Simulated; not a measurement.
# O2Pa2Br6, a composed functional: a self-consistent calculation at fixed positions

Program: an electronic-structure code (development build), plane waves with its own PAW datasets. The cell is strained, with displaced atoms. It was generated, and needn't be a real material.

## Input

Lengths are in Å, energies in eV and positions fractional. Keys for the starting density, mixing and convergence are left out.

```yaml
crystal:
  lattice:
    - [0.054384, 3.825494, -0.035407]
    - [8.573804, -1.793955, 0.194995]
    - [3.632534, 0.130839, -8.710805]
  atoms:
    - { symbol: O, position: [0.789233, 0.47872, 0.600815] }
    - { symbol: O, position: [0.251368, 0.533972, 0.414056] }
    - { symbol: Pa, position: [0.216212, 0.371404, 0.675507] }
    - { symbol: Pa, position: [0.792677, 0.600186, 0.332341] }
    - { symbol: Br, position: [0.358517, 0.674728, 0.75658] }
    - { symbol: Br, position: [0.650894, 0.325639, 0.250926] }
    - { symbol: Br, position: [0.578912, 0.244247, 0.934324] }
    - { symbol: Br, position: [0.387547, 0.75688, 0.055487] }
    - { symbol: Br, position: [0.072181, 0.096255, 0.636396] }
    - { symbol: Br, position: [0.940722, 0.901708, 0.349937] }
kpoints:
  mp_grid: { grid: [5, 3, 2], shift: [0.5, 0.5, 0.5] }
magnetization:
  spin_polarized: false
scf:
  occupations: { method: fermi_dirac }
  lower_state_search: "off"
hamiltonian:
  pseudopotentials: { kind: paw }
  xc: { exchange: { rpbe: 0.88, pbe: 0.12 }, correlation: pbe }
basis:
  ecutwfc: 420
```

## Result

- Free energy: -45212.4404 eV per cell, -4521.2440 eV per atom (its zero depends on the PAW datasets)
- Energy extrapolated to zero smearing: -45212.4299 eV per cell
- Valence electrons: 80
- k-points at the start of the run: 15
- Spin: not polarised

Electrons near each atom are the smooth valence density's integral over a sphere (radii in Å: O 0.95, Pa 1.40, Br 1.40). The spheres may overlap, only waves up to 11 Å⁻¹ are summed, and the values aren't ionic charges.

| Atom | Electrons |
|---|---|
| O 1 | 5.82 |
| O 2 | 5.89 |
| Pa 3 | 9.91 |
| Pa 4 | 9.93 |
| Br 5 | 6.01 |
| Br 6 | 6.08 |
| Br 7 | 6.08 |
| Br 8 | 6.03 |
| Br 9 | 6.17 |
| Br 10 | 6.11 |

Long-wave Fourier components of the smooth valence density, as its integral over the cell times exp(-iG·r), in electrons:

| h k l | d, Å | Re | Im |
|---|---|---|---|
| 0 0 1 | 8.783 | -16.1 | 0.74 |
| 0 1 0 | 8.006 | -22.7 | -0.81 |
| 0 1 1 | 7.418 | 23.4 | 0.69 |
| 0 1 -1 | 5.066 | -0.17 | 0.39 |
| 0 1 2 | 4.629 | -3.80 | 0.27 |
| 0 0 2 | 4.391 | -9.19 | 0.72 |
| 0 2 1 | 4.280 | -19.5 | -1.06 |
| 0 2 0 | 4.003 | 0.81 | -0.30 |
| 1 0 0 | 3.735 | 0.16 | -1.10 |
| 0 2 2 | 3.709 | 7.98 | -1.20 |
| 1 -1 0 | 3.704 | 2.63 | -1.21 |
| 1 0 1 | 3.574 | -0.51 | -0.72 |
| 1 -1 -1 | 3.496 | 0.85 | -0.75 |
| 0 1 -2 | 3.366 | 10.0 | 1.70 |

This state isn't known to be the ground state.
